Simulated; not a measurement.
# Sr2Pb4P4, PBE: a self-consistent calculation at fixed positions

Program: an electronic-structure code (development build), plane waves with its own PAW datasets. The cell is a known structure type with other elements put in, then strained and with its atoms displaced. It was generated, and needn't be a real material.

## Input

Lengths are in Å, energies in eV and positions fractional. Keys for the starting density, mixing and convergence are left out.

```yaml
crystal:
  lattice:
    - [2.0007, 3.825673, -0.119374]
    - [-2.074861, 3.86849, -0.006394]
    - [-0.491489, -0.315877, 18.530159]
  atoms:
    - { symbol: Sr, position: [0.003731, 0.995401, 0.502524] }
    - { symbol: Sr, position: [0.98771, 0.016046, 0.001061] }
    - { symbol: Pb, position: [0.665544, 0.676155, 0.329081] }
    - { symbol: Pb, position: [0.338104, 0.318902, 0.827305] }
    - { symbol: Pb, position: [0.663064, 0.666688, 0.170465] }
    - { symbol: Pb, position: [0.338612, 0.323968, 0.6741] }
    - { symbol: P, position: [0.34233, 0.336151, 0.392445] }
    - { symbol: P, position: [0.666598, 0.67052, 0.893077] }
    - { symbol: P, position: [0.333312, 0.325054, 0.103419] }
    - { symbol: P, position: [0.702229, 0.651602, 0.608848] }
kpoints:
  mp_grid: { grid: [5, 5, 1], shift: [0.0, 0.5, 0.5] }
magnetization:
  spin_polarized: false
scf:
  occupations: { method: fermi_dirac, width: 0.1098 }
  lower_state_search: "off"
hamiltonian:
  pseudopotentials: { kind: paw }
  xc: pbe
basis:
  ecutwfc: 420
```

## Result

- Free energy: -57739.7304 eV per cell, -5773.9730 eV per atom (its zero depends on the PAW datasets)
- Energy extrapolated to zero smearing: -57739.6862 eV per cell
- Valence electrons: 96
- k-points at the start of the run: 13
- Spin: not polarised

Electrons near each atom are the smooth valence density's integral over a sphere (radii in Å: Sr 1.40, Pb 1.40, P 1.39). The spheres may overlap, only waves up to 11 Å⁻¹ are summed, and the values aren't ionic charges.

| Atom | Electrons |
|---|---|
| Sr 1 | 8.04 |
| Sr 2 | 8.05 |
| Pb 3 | 12.09 |
| Pb 4 | 12.10 |
| Pb 5 | 12.07 |
| Pb 6 | 12.13 |
| P 7 | 4.47 |
| P 8 | 4.45 |
| P 9 | 4.46 |
| P 10 | 4.50 |

Long-wave Fourier components of the smooth valence density, as its integral over the cell times exp(-iG·r), in electrons:

| h k l | d, Å | Re | Im |
|---|---|---|---|
| 0 0 1 | 18.502 | 0.26 | 0.42 |
| 0 0 2 | 9.251 | -6.66 | -0.28 |
| 0 0 3 | 6.167 | 0.39 | -1.12 |
| 0 0 4 | 4.625 | -14.1 | -0.70 |
| 1 1 0 | 3.845 | -13.6 | -0.10 |
| 1 1 -1 | 3.790 | 21.8 | 0.06 |
| 1 1 1 | 3.739 | -21.7 | -1.30 |
| 0 0 5 | 3.700 | -0.47 | 0.84 |
| 0 1 0 | 3.630 | -10.3 | -0.93 |
| 1 1 -2 | 3.594 | 20.5 | 0.29 |
| 0 1 1 | 3.584 | 22.3 | -0.47 |
| 1 0 0 | 3.566 | -11.9 | 0.78 |
| 1 0 -1 | 3.544 | -21.2 | 0.08 |
| 0 1 -1 | 3.540 | -22.0 | -1.32 |

This state isn't known to be the ground state.
